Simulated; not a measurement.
# Rh3Li3Pb3, r2SCAN: a self-consistent calculation at fixed positions

Program: an electronic-structure code (development build), plane waves with its own PAW datasets. The cell is a known structure type with other elements put in, at an estimated volume. It was generated, and needn't be a real material.

## Input

Lengths are in Å, energies in eV and positions fractional. Keys for the starting density, mixing and convergence are left out.

```yaml
crystal:
  lattice:
    - [2.337936, 4.049422, 0.0]
    - [-2.337936, 4.049422, 0.0]
    - [0.0, 0.0, 10.383328]
  atoms:
    - { symbol: Rh, position: [0.0, 0.0, 0.3334] }
    - { symbol: Rh, position: [0.0, 0.0, 0.6666] }
    - { symbol: Rh, position: [0.0, 0.0, 0.0] }
    - { symbol: Li, position: [0.3333, 0.3334, 0.196] }
    - { symbol: Li, position: [0.3334, 0.3333, 0.804] }
    - { symbol: Li, position: [0.6667, 0.6666, 0.5] }
    - { symbol: Pb, position: [0.6667, 0.6666, 0.1544] }
    - { symbol: Pb, position: [0.6666, 0.6667, 0.8456] }
    - { symbol: Pb, position: [0.3333, 0.3334, 0.5] }
kpoints:
  mp_grid: { grid: [5, 5, 2], shift: [0.0, 0.0, 0.5] }
magnetization:
  spin_polarized: false
scf:
  occupations: { method: fermi_dirac }
  lower_state_search: "off"
hamiltonian:
  pseudopotentials: { kind: paw }
  xc: r2scan
basis:
  ecutwfc: 500
```

## Result

- Free energy: -55622.3034 eV per cell, -6180.2559 eV per atom (its zero depends on the PAW datasets)
- Energy extrapolated to zero smearing: -55622.1841 eV per cell
- Valence electrons: 102
- k-points at the start of the run: 25
- Spin: not polarised

Electrons near each atom are the smooth valence density's integral over a sphere (radii in Å: Rh 1.40, Li 1.40, Pb 1.40). The spheres may overlap, only waves up to 11 Å⁻¹ are summed, and the values aren't ionic charges.

| Atom | Electrons |
|---|---|
| Rh 1 | 15.86 |
| Rh 2 | 15.86 |
| Rh 3 | 15.86 |
| Li 4 | 2.67 |
| Li 5 | 2.67 |
| Li 6 | 2.66 |
| Pb 7 | 11.99 |
| Pb 8 | 11.99 |
| Pb 9 | 11.99 |

Long-wave Fourier components of the smooth valence density, as its integral over the cell times exp(-iG·r), in electrons:

| h k l | d, Å | Re | Im |
|---|---|---|---|
| 0 0 1 | 10.383 | 0.75 | 0.00 |
| 0 0 2 | 5.192 | 1.74 | 0.00 |
| 0 1 0 | 4.049 | 21.6 | 6.46 |
| 1 0 0 | 4.049 | 21.6 | 6.46 |
| 1 1 0 | 4.049 | 21.6 | -6.46 |
| 0 1 1 | 3.773 | -0.26 | 13.9 |
| 0 1 -1 | 3.773 | -0.26 | 13.9 |
| 1 0 1 | 3.773 | -0.26 | 13.9 |
| 1 0 -1 | 3.773 | -0.27 | 13.9 |
| 1 1 1 | 3.773 | -0.26 | -13.9 |
| 1 1 -1 | 3.773 | -0.26 | -13.9 |
| 0 0 3 | 3.461 | 5.34 | 0.00 |
| 0 1 2 | 3.193 | -0.55 | -7.68 |
| 0 1 -2 | 3.193 | -0.55 | -7.69 |

This state isn't known to be the ground state.
